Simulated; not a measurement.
# KTmS2, a composed functional: a self-consistent calculation at fixed positions

Program: an electronic-structure code (development build), plane waves with its own PAW datasets. The cell is a known structure type with other elements put in, at an estimated volume. It was generated, and needn't be a real material.

## Input

Lengths are in Å, energies in eV and positions fractional. Keys for the starting density, mixing and convergence are left out.

```yaml
crystal:
  lattice:
    - [2.005378, 3.473413, 0.0]
    - [-2.005378, 3.473413, 0.0]
    - [0.0, -2.315609, 7.107026]
  atoms:
    - { symbol: K, position: [0.0, 0.0, 0.0] }
    - { symbol: Tm, position: [0.5, 0.5, 0.5] }
    - { symbol: S, position: [0.2352, 0.2352, 0.7056] }
    - { symbol: S, position: [0.7648, 0.7648, 0.2944] }
kpoints:
  mp_grid: { grid: [5, 5, 3], shift: [0.0, 0.0, 0.0] }
magnetization:
  spin_polarized: false
scf:
  occupations: { method: methfessel_paxton, width: 0.0336 }
  lower_state_search: "off"
hamiltonian:
  pseudopotentials: { kind: paw }
  xc: { exchange: rpw86, correlation: lyp }
basis:
  ecutwfc: 420
```

## Result

- Free energy: -16368.1546 eV per cell, -4092.0387 eV per atom (its zero depends on the PAW datasets)
- Energy extrapolated to zero smearing: -16368.1541 eV per cell
- Valence electrons: 44
- k-points at the start of the run: 24
- Spin: not polarised

Electrons near each atom are the smooth valence density's integral over a sphere (radii in Å: K 1.40, Tm 1.40, S 1.32). The spheres may overlap, only waves up to 11 Å⁻¹ are summed, and the values aren't ionic charges.

| Atom | Electrons |
|---|---|
| K 1 | 7.91 |
| Tm 2 | 20.82 |
| S 3 | 5.39 |
| S 4 | 5.39 |

Long-wave Fourier components of the smooth valence density, as its integral over the cell times exp(-iG·r), in electrons:

| h k l | d, Å | Re | Im |
|---|---|---|---|
| 0 0 1 | 7.107 | -16.1 | 0.00 |
| 0 0 2 | 3.554 | 17.0 | 0.00 |
| 0 1 0 | 3.428 | -10.6 | 0.00 |
| 1 0 0 | 3.428 | -10.6 | 0.00 |
| 1 1 -1 | 3.428 | -10.6 | 0.00 |
| 1 0 -1 | 3.303 | 15.8 | 0.00 |
| 0 1 -1 | 3.303 | 15.8 | 0.00 |
| 1 1 0 | 3.303 | 15.8 | 0.00 |
| 1 0 1 | 2.910 | 25.2 | 0.00 |
| 0 1 1 | 2.910 | 25.2 | 0.00 |
| 1 1 -2 | 2.910 | 25.2 | 0.00 |
| 0 1 -2 | 2.693 | -8.18 | 0.00 |
| 1 0 -2 | 2.693 | -8.18 | 0.00 |
| 1 1 1 | 2.693 | -8.18 | 0.00 |

This state isn't known to be the ground state.
